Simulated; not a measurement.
# Mg4Gd2, PBE: a self-consistent calculation at fixed positions

Program: an electronic-structure code (development build), plane waves with its own PAW datasets. The cell is strained, with displaced atoms. It was generated, and needn't be a real material.

## Input

Lengths are in Å, energies in eV and positions fractional. Keys for the starting density, mixing and convergence are left out.

```yaml
crystal:
  lattice:
    - [-0.083565, 4.31017, 4.283967]
    - [4.3664, -0.097053, 4.297454]
    - [4.310056, 4.267313, -0.040709]
  atoms:
    - { symbol: Mg, position: [0.629227, 0.61675, 0.62754] }
    - { symbol: Mg, position: [0.125473, 0.63611, 0.618558] }
    - { symbol: Mg, position: [0.616286, 0.630214, 0.130946] }
    - { symbol: Mg, position: [0.626477, 0.12514, 0.622711] }
    - { symbol: Gd, position: [0.016146, 0.000979, 0.995754] }
    - { symbol: Gd, position: [0.252578, 0.243357, 0.261549] }
kpoints:
  mp_grid: { grid: [4, 4, 4], shift: [0.0, 0.0, 0.5] }
magnetization:
  spin_polarized: false
scf:
  occupations: { method: fermi_dirac }
  lower_state_search: "off"
hamiltonian:
  pseudopotentials: { kind: paw }
  xc: pbe
basis:
  ecutwfc: 420
```

## Result

- Free energy: -26346.4159 eV per cell, -4391.0693 eV per atom (its zero depends on the PAW datasets)
- Energy extrapolated to zero smearing: -26345.5089 eV per cell
- Valence electrons: 76
- k-points at the start of the run: 32
- Spin: not polarised

Electrons near each atom are the smooth valence density's integral over a sphere (radii in Å: Mg 1.40, Gd 1.40). The spheres may overlap, only waves up to 11 Å⁻¹ are summed, and the values aren't ionic charges.

| Atom | Electrons |
|---|---|
| Mg 1 | 8.92 |
| Mg 2 | 8.93 |
| Mg 3 | 8.92 |
| Mg 4 | 8.92 |
| Gd 5 | 15.78 |
| Gd 6 | 15.78 |

Long-wave Fourier components of the smooth valence density, as its integral over the cell times exp(-iG·r), in electrons:

| h k l | d, Å | Re | Im |
|---|---|---|---|
| 0 1 0 | 5.078 | 3.19 | -2.05 |
| 1 0 0 | 5.056 | 1.81 | -3.86 |
| 0 0 1 | 4.992 | 0.70 | -2.26 |
| 1 1 1 | 4.929 | 2.48 | 1.32 |
| 0 1 1 | 4.378 | 0.53 | 0.68 |
| 1 0 1 | 4.335 | -0.75 | 0.19 |
| 1 1 0 | 4.311 | 1.00 | -1.81 |
| 1 -1 0 | 3.131 | 21.6 | -2.02 |
| 1 0 -1 | 3.082 | 21.4 | -1.36 |
| 0 1 -1 | 3.076 | 21.3 | 0.64 |
| 1 2 1 | 3.062 | 21.3 | -2.52 |
| 2 1 1 | 3.038 | 21.0 | -1.97 |
| 1 1 2 | 3.032 | 21.1 | -1.23 |
| 1 -1 -1 | 2.659 | 17.8 | 18.7 |

This state isn't known to be the ground state.
